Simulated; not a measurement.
# Sb2Na6, PBEsol: a self-consistent calculation at fixed positions

Program: an electronic-structure code (development build), plane waves with its own PAW datasets. The cell is strained, with displaced atoms. It was generated, and needn't be a real material.

## Input

Lengths are in Å, energies in eV and positions fractional. Keys for the starting density, mixing and convergence are left out.

```yaml
crystal:
  lattice:
    - [5.393747, 0.024485, 0.010542]
    - [-2.675669, 4.668776, 0.026814]
    - [0.018694, 0.065699, 9.556036]
  atoms:
    - { symbol: Sb, position: [0.343519, 0.642185, 0.25626] }
    - { symbol: Sb, position: [0.714641, 0.316322, 0.745258] }
    - { symbol: Na, position: [0.990655, 0.991386, 0.245142] }
    - { symbol: Na, position: [0.003358, 0.020889, 0.770442] }
    - { symbol: Na, position: [0.314075, 0.669437, 0.577056] }
    - { symbol: Na, position: [0.64276, 0.31757, 0.084324] }
    - { symbol: Na, position: [0.336655, 0.679054, 0.923194] }
    - { symbol: Na, position: [0.67555, 0.332632, 0.410495] }
kpoints:
  mp_grid: { grid: [4, 4, 2], shift: [0.5, 0.0, 0.5] }
magnetization:
  spin_polarized: false
scf:
  occupations: { method: gaussian, width: 0.017 }
  lower_state_search: "off"
hamiltonian:
  pseudopotentials: { kind: paw }
  xc: pbesol
basis:
  ecutwfc: 420
```

## Result

- Free energy: -21674.5395 eV per cell, -2709.3174 eV per atom (its zero depends on the PAW datasets)
- Energy extrapolated to zero smearing: -21674.5395 eV per cell
- Valence electrons: 84
- k-points at the start of the run: 16
- Spin: not polarised

Electrons near each atom are the smooth valence density's integral over a sphere (radii in Å: Sb 1.40, Na 1.40). The spheres may overlap, only waves up to 11 Å⁻¹ are summed, and the values aren't ionic charges.

| Atom | Electrons |
|---|---|
| Sb 1 | 13.13 |
| Sb 2 | 13.13 |
| Na 3 | 8.29 |
| Na 4 | 8.33 |
| Na 5 | 8.24 |
| Na 6 | 8.23 |
| Na 7 | 8.24 |
| Na 8 | 8.24 |

Long-wave Fourier components of the smooth valence density, as its integral over the cell times exp(-iG·r), in electrons:

| h k l | d, Å | Re | Im |
|---|---|---|---|
| 0 0 1 | 9.555 | 0.52 | -0.97 |
| 0 0 2 | 4.778 | -23.5 | 1.93 |
| 1 0 0 | 4.692 | -9.22 | 1.25 |
| 0 1 0 | 4.681 | -11.1 | -2.24 |
| 1 -1 0 | 4.655 | -14.6 | 4.43 |
| 1 0 1 | 4.229 | -7.79 | 4.60 |
| 0 1 1 | 4.226 | 9.96 | 2.41 |
| 1 0 -1 | 4.195 | 6.71 | -4.86 |
| 1 -1 -1 | 4.191 | -1.91 | 5.64 |
| 0 1 -1 | 4.181 | -5.07 | -3.10 |
| 1 -1 1 | 4.179 | 6.95 | -6.16 |
| 0 1 2 | 3.367 | -11.2 | 3.90 |
| 1 0 2 | 3.365 | -13.2 | -2.04 |
| 1 -1 -2 | 3.340 | -9.04 | -4.54 |

This state isn't known to be the ground state.
